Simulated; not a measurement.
# CsV, PBE: a self-consistent calculation at fixed positions

Program: an electronic-structure code (development build), plane waves with its own PAW datasets. The system is an isolated atom, molecule or cluster in a periodic box.

## Input

Lengths are in Å, energies in eV and positions fractional. Keys for the starting density, mixing and convergence are left out.

```yaml
crystal:
  lattice:
    - [8.81569, 0.0, 0.0]
    - [0.0, 9.36371, 0.0]
    - [0.0, 0.0, 8.021038]
  atoms:
    - { symbol: Cs, position: [0.529721, 0.936043, 0.377215] }
    - { symbol: V, position: [0.628905, 0.621708, 0.109161] }
kpoints:
  mp_grid: { grid: [1, 1, 1], shift: [0.0, 0.0, 0.0] }
magnetization:
  spin_polarized: false
scf:
  occupations: { method: fermi_dirac }
  lower_state_search: "off"
hamiltonian:
  pseudopotentials: { kind: paw }
  xc: pbe
basis:
  ecutwfc: 420
```

## Result

- Free energy: -8576.3270 eV per cell, -4288.1635 eV per atom (its zero depends on the PAW datasets)
- Energy extrapolated to zero smearing: -8575.9928 eV per cell
- Valence electrons: 22
- k-points at the start of the run: 1
- Spin: not polarised

Electrons near each atom are the smooth valence density's integral over a sphere (radii in Å: Cs 1.40, V 1.40). The spheres may overlap, only waves up to 11 Å⁻¹ are summed, and the values aren't ionic charges.

| Atom | Electrons |
|---|---|
| Cs 1 | 6.66 |
| V 2 | 11.58 |

Long-wave Fourier components of the smooth valence density, as its integral over the cell times exp(-iG·r), in electrons:

| h k l | d, Å | Re | Im |
|---|---|---|---|
| 0 1 0 | 9.364 | -2.04 | 11.7 |
| 1 0 0 | 8.816 | -15.9 | 10.4 |
| 0 0 1 | 8.021 | 4.25 | -12.8 |
| 1 1 0 | 6.419 | -6.62 | -13.0 |
| 1 -1 0 | 6.419 | 6.11 | 3.32 |
| 0 1 1 | 6.092 | -3.61 | 5.47 |
| 0 1 -1 | 6.092 | -17.4 | 3.27 |
| 1 0 1 | 5.933 | 4.51 | 14.9 |
| 1 0 -1 | 5.933 | -7.64 | -3.91 |
| 1 1 1 | 5.012 | -3.76 | -3.45 |
| 1 1 -1 | 5.012 | 11.7 | -11.4 |
| 1 -1 1 | 5.012 | 13.7 | -6.09 |
| 1 -1 -1 | 5.012 | 9.67 | 1.03 |
| 0 2 0 | 4.682 | 4.07 | -6.58 |

This state isn't known to be the ground state.
